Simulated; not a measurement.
# Ti2N2Br2, PBE: a self-consistent calculation at fixed positions

Program: an electronic-structure code (development build), plane waves with its own PAW datasets. The cell is a slab in vacuum. It was generated, and needn't be a real material.

## Input

Lengths are in Å, energies in eV and positions fractional. Keys for the starting density, mixing and convergence are left out.

```yaml
crystal:
  lattice:
    - [5.075692, 0.0, 0.0]
    - [-0.174131, 8.456453, 0.0]
    - [0.0, 0.0, 18.50794626]
  atoms:
    - { symbol: Ti, position: [0.877283, 0.084837, 0.46027912] }
    - { symbol: Ti, position: [0.404033, 0.907631, 0.45926219] }
    - { symbol: "N", position: [0.723661, 0.921932, 0.54073781] }
    - { symbol: "N", position: [0.208324, 0.04607, 0.53559031] }
    - { symbol: Br, position: [0.68143, 0.31381, 0.5348089] }
    - { symbol: Br, position: [0.159542, 0.651628, 0.53318034] }
kpoints:
  mp_grid: { grid: [4, 2, 1], shift: [0.0, 0.0, 0.0] }
magnetization:
  spin_polarized: false
scf:
  occupations: { method: fermi_dirac }
  lower_state_search: "off"
hamiltonian:
  pseudopotentials: { kind: paw }
  xc: pbe
efield:
  axis: 3
  dipole_correction: true
basis:
  ecutwfc: 420
```

## Result

- Free energy: -11328.4571 eV per cell, -1888.0762 eV per atom (its zero depends on the PAW datasets)
- Energy extrapolated to zero smearing: -11328.3425 eV per cell
- Valence electrons: 48
- k-points at the start of the run: 6
- Spin: not polarised

Electrons near each atom are the smooth valence density's integral over a sphere (radii in Å: Ti 1.40, N 1.02, Br 1.40). The spheres may overlap, only waves up to 11 Å⁻¹ are summed, and the values aren't ionic charges.

| Atom | Electrons |
|---|---|
| Ti 1 | 10.70 |
| Ti 2 | 10.69 |
| N 3 | 4.33 |
| N 4 | 4.37 |
| Br 5 | 5.93 |
| Br 6 | 5.89 |

Long-wave Fourier components of the smooth valence density, as the integral over the cell of the density times exp(-iG·r), in electrons:

| h k l | d, Å | Re | Im |
|---|---|---|---|
| 0 0 1 | 18.508 | -45.8 | -0.40 |
| 0 0 2 | 9.254 | 39.8 | 0.75 |
| 0 1 0 | 8.457 | 21.3 | 0.70 |
| 0 1 1 | 7.692 | -20.3 | -4.29 |
| 0 1 -1 | 7.692 | -20.4 | 2.98 |
| 0 1 2 | 6.243 | 17.6 | 7.17 |
| 0 1 -2 | 6.243 | 17.8 | -6.11 |
| 0 0 3 | 6.169 | -31.2 | -1.13 |
| 1 0 0 | 5.075 | -0.02 | 1.68 |
| 0 1 3 | 4.984 | -13.8 | -8.99 |
| 0 1 -3 | 4.984 | -14.0 | 8.29 |
| 1 0 1 | 4.894 | 0.02 | -1.08 |
| 1 0 -1 | 4.894 | -0.05 | -2.06 |
| 0 0 4 | 4.627 | 21.5 | 1.62 |

This state isn't known to be the ground state.
